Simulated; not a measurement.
# P, PBE: a self-consistent calculation at fixed positions

Program: an electronic-structure code (development build), plane waves with its own PAW datasets. The system is an isolated atom, molecule or cluster in a periodic box.

## Input

Lengths are in Å, energies in eV and positions fractional. Keys for the starting density, mixing and convergence are left out.

```yaml
crystal:
  lattice:
    - [8.427605, 0.0, 0.0]
    - [0.0, 5.761905, 0.0]
    - [0.0, 0.0, 7.418517]
  atoms:
    - { symbol: P, position: [0.68188, 0.550034, 0.895818] }
kpoints:
  mp_grid: { grid: [1, 1, 1], shift: [0.0, 0.0, 0.0] }
magnetization:
  spin_polarized: false
scf:
  occupations: { method: fermi_dirac }
  lower_state_search: "off"
hamiltonian:
  pseudopotentials: { kind: paw }
  xc: pbe
basis:
  ecutwfc: 420
```

## Result

- Free energy: -750.6714 eV per cell, -750.6714 eV per atom (its zero depends on the PAW datasets)
- Energy extrapolated to zero smearing: -750.4644 eV per cell
- Valence electrons: 5
- k-points at the start of the run: 1
- Spin: not polarised

Electrons near each atom are the smooth valence density's integral over a sphere (radii in Å: P 1.39). The spheres may overlap, only waves up to 11 Å⁻¹ are summed, and the values aren't ionic charges.

| Atom | Electrons |
|---|---|
| P 1 | 3.69 |

Long-wave Fourier components of the smooth valence density, as its integral over the cell times exp(-iG·r), in electrons:

| h k l | d, Å | Re | Im |
|---|---|---|---|
| 1 0 0 | 8.428 | -1.79 | 3.92 |
| 0 0 1 | 7.418 | 3.28 | 2.52 |
| 0 1 0 | 5.762 | -3.53 | 1.15 |
| 1 0 1 | 5.569 | -3.15 | 1.67 |
| 1 0 -1 | 5.569 | 0.80 | 3.48 |
| 1 1 0 | 4.756 | 0.36 | -3.19 |
| 1 -1 0 | 4.756 | 2.17 | -2.37 |
| 0 1 1 | 4.551 | -2.91 | -1.03 |
| 0 1 -1 | 4.551 | -1.75 | 2.55 |
| 2 0 0 | 4.214 | -1.83 | -2.11 |
| 1 1 1 | 4.004 | 1.86 | -1.93 |
| 1 1 -1 | 4.004 | -1.38 | -2.30 |
| 1 -1 1 | 4.004 | 2.64 | -0.46 |
| 1 -1 -1 | 4.004 | 0.23 | -2.67 |

This state isn't known to be the ground state.
